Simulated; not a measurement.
# CrTe, HSE06: a self-consistent calculation at fixed positions

Program: an electronic-structure code (development build), plane waves with its own PAW datasets. The cell is a known structure type with other elements put in, at an estimated volume. It was generated, and needn't be a real material.

## Input

Lengths are in Å, energies in eV and positions fractional. Keys for the starting density, mixing and convergence are left out.

```yaml
crystal:
  lattice:
    - [0.0, 2.99757362, 2.99757362]
    - [2.99757362, 0.0, 2.99757362]
    - [2.99757362, 2.99757362, 0.0]
  atoms:
    - { symbol: Cr, position: [0.0, 0.0, 0.0], spin: 3.0 }
    - { symbol: Te, position: [0.25, 0.25, 0.25] }
kpoints:
  mp_grid: { grid: [3, 3, 3], shift: [0, 0, 0] }
magnetization:
  spin_polarized: true
scf:
  occupations: { method: fermi_dirac, width: 0.0661 }
hamiltonian:
  pseudopotentials: { kind: paw }
  xc: hse06
basis:
  ecutwfc: 420
```

## Result

The hybrid ran on the mesh above. Its free energy and density were then corrected to a 5×5×5 mesh, by adding the change that a PBE run showed between the two meshes.

- Free energy: -10361.4320 eV per cell, -5180.7160 eV per atom (its zero depends on the PAW datasets)
- Valence electrons: 30
- k-points at the start of the run: 4
- Spin: collinear
- Total spin moment of the cell: about 4.0 μB

Electrons near each atom are the smooth valence density's integral over a sphere (radii in Å: Cr 1.40, Te 1.40). The spheres may overlap, only waves up to 11 Å⁻¹ are summed, and the values aren't ionic charges. The spin moments are the program's own, from other spheres that don't overlap.

| Atom | Electrons | Spin moment, μB |
|---|---|---|
| Cr 1 | 13.24 | 3.71 |
| Te 2 | 14.34 | -0.20 |

Long-wave Fourier components of the smooth valence density, as its integral over the cell times exp(-iG·r), in electrons:

| h k l | d, Å | Re | Im |
|---|---|---|---|
| 0 0 1 | 3.461 | 10.2 | -10.6 |
| 0 1 0 | 3.461 | 10.2 | -10.6 |
| 1 0 0 | 3.461 | 10.2 | -10.6 |
| 1 1 1 | 3.461 | 10.2 | 10.6 |
| 0 1 -1 | 2.120 | 13.6 | 0.00 |
| 1 0 -1 | 2.120 | 13.6 | 0.00 |
| 1 1 2 | 2.120 | 13.6 | 0.00 |
| 1 2 1 | 2.120 | 13.6 | 0.00 |
| 1 -1 0 | 2.120 | 13.6 | 0.00 |
| 2 1 1 | 2.120 | 13.6 | 0.00 |
| 0 1 2 | 1.808 | 5.95 | 5.12 |
| 0 2 1 | 1.808 | 5.95 | 5.12 |
| 1 0 2 | 1.808 | 5.95 | 5.12 |
| 1 2 2 | 1.808 | 5.95 | -5.12 |

This state isn't known to be the ground state.
